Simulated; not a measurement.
# IrCs2F6, PBE: a self-consistent calculation at fixed positions

Program: an electronic-structure code (development build), plane waves with its own PAW datasets. The cell is strained, with displaced atoms. It was generated, and needn't be a real material.

## Input

Lengths are in Å, energies in eV and positions fractional. Keys for the starting density, mixing and convergence are left out.

```yaml
crystal:
  lattice:
    - [6.191208, 0.06965, -0.069248]
    - [-3.035285, 5.056665, 0.024996]
    - [-0.055561, -0.00892, 4.922888]
  atoms:
    - { symbol: Ir, position: [0.023485, 0.002746, 0.515195] }
    - { symbol: Cs, position: [0.669509, 0.339829, 0.194077] }
    - { symbol: Cs, position: [0.33015, 0.682966, 0.813412] }
    - { symbol: F, position: [0.135079, 0.275245, 0.274326] }
    - { symbol: F, position: [0.69628, 0.858529, 0.288942] }
    - { symbol: F, position: [0.150884, 0.855252, 0.288354] }
    - { symbol: F, position: [0.306459, 0.161148, 0.716031] }
    - { symbol: F, position: [0.842232, 0.695331, 0.71581] }
    - { symbol: F, position: [0.858445, 0.148926, 0.705828] }
kpoints:
  mp_grid: { grid: [4, 4, 4], shift: [0.5, 0.5, 0.5] }
magnetization:
  spin_polarized: false
scf:
  occupations: { method: fermi_dirac }
  lower_state_search: "off"
hamiltonian:
  pseudopotentials: { kind: paw }
  xc: pbe
basis:
  ecutwfc: 420
```

## Result

- Free energy: -28128.6379 eV per cell, -3125.4042 eV per atom (its zero depends on the PAW datasets)
- Energy extrapolated to zero smearing: -28128.5092 eV per cell
- Valence electrons: 77
- k-points at the start of the run: 32
- Spin: not polarised

Electrons near each atom are the smooth valence density's integral over a sphere (radii in Å: Ir 1.40, Cs 1.40, F 0.96). The spheres may overlap, only waves up to 11 Å⁻¹ are summed, and the values aren't ionic charges.

| Atom | Electrons |
|---|---|
| Ir 1 | 17.35 |
| Cs 2 | 6.71 |
| Cs 3 | 6.71 |
| F 4 | 6.79 |
| F 5 | 6.69 |
| F 6 | 6.80 |
| F 7 | 6.83 |
| F 8 | 6.77 |
| F 9 | 6.75 |

Long-wave Fourier components of the smooth valence density, as its integral over the cell times exp(-iG·r), in electrons:

| h k l | d, Å | Re | Im |
|---|---|---|---|
| 1 0 0 | 5.343 | 19.2 | -1.56 |
| 1 -1 0 | 5.235 | 19.1 | -1.90 |
| 0 1 0 | 5.090 | 20.2 | -0.66 |
| 0 0 1 | 4.922 | -17.7 | 1.03 |
| 1 0 -1 | 3.659 | -14.4 | 0.23 |
| 1 -1 -1 | 3.617 | -16.1 | 0.26 |
| 1 0 1 | 3.583 | -15.4 | 1.40 |
| 1 -1 1 | 3.555 | -13.2 | 2.43 |
| 0 1 -1 | 3.544 | -16.0 | 0.45 |
| 0 1 1 | 3.533 | -14.4 | 0.08 |
| 2 -1 0 | 3.094 | 5.96 | -1.73 |
| 1 1 0 | 3.005 | 6.06 | -3.39 |
| 1 -2 0 | 2.947 | 6.00 | 2.15 |
| 2 0 0 | 2.672 | -7.39 | -2.65 |

This state isn't known to be the ground state.
